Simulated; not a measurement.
# Nb2Br10, r2SCAN: a self-consistent calculation at fixed positions

Program: an electronic-structure code (development build), plane waves with its own PAW datasets. The cell is disordered. It was generated, and needn't be a real material.

## Input

Lengths are in Å, energies in eV and positions fractional. Keys for the starting density, mixing and convergence are left out.

```yaml
crystal:
  lattice:
    - [7.349505, 0.456732, -1.552109]
    - [0.579231, 7.935568, -2.175123]
    - [-1.388063, 0.842221, 6.612733]
  atoms:
    - { symbol: Nb, position: [0.366137, 0.283415, 0.480408] }
    - { symbol: Nb, position: [0.403957, 0.619321, 0.921902] }
    - { symbol: Br, position: [0.652458, 0.875933, 0.750938] }
    - { symbol: Br, position: [0.625181, 0.954929, 0.197597] }
    - { symbol: Br, position: [0.040131, 0.040573, 0.469091] }
    - { symbol: Br, position: [0.924497, 0.713323, 0.514111] }
    - { symbol: Br, position: [0.695094, 0.345042, 0.281372] }
    - { symbol: Br, position: [0.804435, 0.212361, 0.891149] }
    - { symbol: Br, position: [0.317587, 0.703016, 0.414888] }
    - { symbol: Br, position: [0.930623, 0.623091, 0.060515] }
    - { symbol: Br, position: [0.18361, 0.977248, 0.094456] }
    - { symbol: Br, position: [0.034764, 0.383507, 0.717691] }
kpoints:
  mp_grid: { grid: [3, 3, 3], shift: [0.0, 0.0, 0.5] }
magnetization:
  spin_polarized: false
scf:
  occupations: { method: fermi_dirac, width: 0.0543 }
  lower_state_search: "off"
hamiltonian:
  pseudopotentials: { kind: paw }
  xc: r2scan
basis:
  ecutwfc: 500
```

## Result

- Free energy: -37045.5089 eV per cell, -3087.1257 eV per atom (its zero depends on the PAW datasets)
- Energy extrapolated to zero smearing: -37045.4060 eV per cell
- Valence electrons: 96
- k-points at the start of the run: 14
- Spin: not polarised

Electrons near each atom are the smooth valence density's integral over a sphere (radii in Å: Nb 1.40, Br 1.40). The spheres may overlap, only waves up to 11 Å⁻¹ are summed, and the values aren't ionic charges.

| Atom | Electrons |
|---|---|
| Nb 1 | 10.59 |
| Nb 2 | 10.57 |
| Br 3 | 5.85 |
| Br 4 | 5.88 |
| Br 5 | 5.89 |
| Br 6 | 5.86 |
| Br 7 | 5.92 |
| Br 8 | 5.89 |
| Br 9 | 5.90 |
| Br 10 | 5.90 |
| Br 11 | 5.92 |
| Br 12 | 5.86 |

Long-wave Fourier components of the smooth valence density, as the integral over the cell of the density times exp(-iG·r), in electrons:

| h k l | d, Å | Re | Im |
|---|---|---|---|
| 0 1 0 | 8.080 | -2.51 | 3.00 |
| 1 0 0 | 6.861 | -1.85 | -2.47 |
| 0 0 1 | 6.240 | -3.28 | -1.15 |
| 1 0 -1 | 5.831 | -1.93 | 5.09 |
| 1 1 0 | 5.615 | 4.34 | 3.70 |
| 1 1 -1 | 5.244 | 7.28 | -5.74 |
| 0 1 -1 | 5.165 | -1.36 | 15.5 |
| 1 -1 0 | 4.915 | 0.80 | 5.42 |
| 0 1 1 | 4.739 | -2.42 | 3.29 |
| 1 -1 -1 | 4.340 | 4.61 | 7.92 |
| 0 2 0 | 4.040 | -7.61 | -1.57 |
| 1 0 1 | 3.939 | -2.63 | 8.46 |
| 1 2 0 | 3.705 | -1.71 | -3.32 |
| 1 2 -1 | 3.677 | -3.94 | -2.93 |

This state isn't known to be the ground state.
